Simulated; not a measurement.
# F3KCr, a composed functional: a self-consistent calculation at fixed positions

Program: an electronic-structure code (development build), plane waves with its own PAW datasets. The cell is a known structure type with other elements put in, at an estimated volume. It was generated, and needn't be a real material.

## Input

Lengths are in Å, energies in eV and positions fractional. Keys for the starting density, mixing and convergence are left out.

```yaml
crystal:
  lattice:
    - [4.159526, 0.0, 0.0]
    - [0.0, 4.159526, 0.0]
    - [0.0, 0.0, 4.159526]
  atoms:
    - { symbol: F, position: [0.5, 0.0, 0.0], spin: 0.0 }
    - { symbol: F, position: [0.0, 0.5, 0.0], spin: 0.0 }
    - { symbol: F, position: [0.0, 0.0, 0.5], spin: 0.0 }
    - { symbol: K, position: [0.5, 0.5, 0.5], spin: 0.0 }
    - { symbol: Cr, position: [0.0, 0.0, 0.0], spin: 3.0 }
kpoints:
  mp_grid: { grid: [4, 4, 4], shift: [0, 0, 0] }
magnetization:
  spin_polarized: true
scf:
  occupations: { method: fermi_dirac }
hamiltonian:
  pseudopotentials: { kind: paw }
  xc: { preset: r2scan0, exx: 0.369 }
basis:
  ecutwfc: 500
```

## Result

- Free energy: -7356.8238 eV per cell, -1471.3648 eV per atom (its zero depends on the PAW datasets)
- Energy extrapolated to zero smearing: -7356.8238 eV per cell
- Valence electrons: 44
- k-points at the start of the run: 10
- Spin: collinear
- Total spin moment of the cell: about 4.0 μB

Electrons near each atom are the smooth valence density's integral over a sphere (radii in Å: F 0.96, K 1.40, Cr 1.40). The spheres may overlap, only waves up to 11 Å⁻¹ are summed, and the values aren't ionic charges. The spin moments are the program's own, from other spheres that don't overlap.

| Atom | Electrons | Spin moment, μB |
|---|---|---|
| F 1 | 6.80 | 0.06 |
| F 2 | 6.80 | 0.06 |
| F 3 | 6.79 | 0.01 |
| K 4 | 7.80 | 0.00 |
| Cr 5 | 13.25 | 3.30 |

Long-wave Fourier components of the smooth valence density, as its integral over the cell times exp(-iG·r), in electrons:

| h k l | d, Å | Re | Im |
|---|---|---|---|
| 0 0 1 | 4.160 | 11.0 | 0.00 |
| 0 1 0 | 4.160 | 10.9 | 0.00 |
| 1 0 0 | 4.160 | 10.9 | 0.00 |
| 0 1 1 | 2.941 | 8.73 | 0.00 |
| 0 1 -1 | 2.941 | 8.73 | 0.00 |
| 1 0 1 | 2.941 | 8.73 | 0.00 |
| 1 0 -1 | 2.941 | 8.73 | 0.00 |
| 1 1 0 | 2.941 | 8.62 | 0.00 |
| 1 -1 0 | 2.941 | 8.62 | 0.00 |
| 1 1 1 | 2.401 | -10.3 | 0.00 |
| 1 1 -1 | 2.401 | -10.3 | 0.00 |
| 1 -1 1 | 2.401 | -10.3 | 0.00 |
| 1 -1 -1 | 2.401 | -10.3 | 0.00 |
| 0 0 2 | 2.080 | 23.0 | 0.00 |

This state isn't known to be the ground state. A hybrid can settle in a wrong state on a partly filled d or f shell, so these values are doubtful.
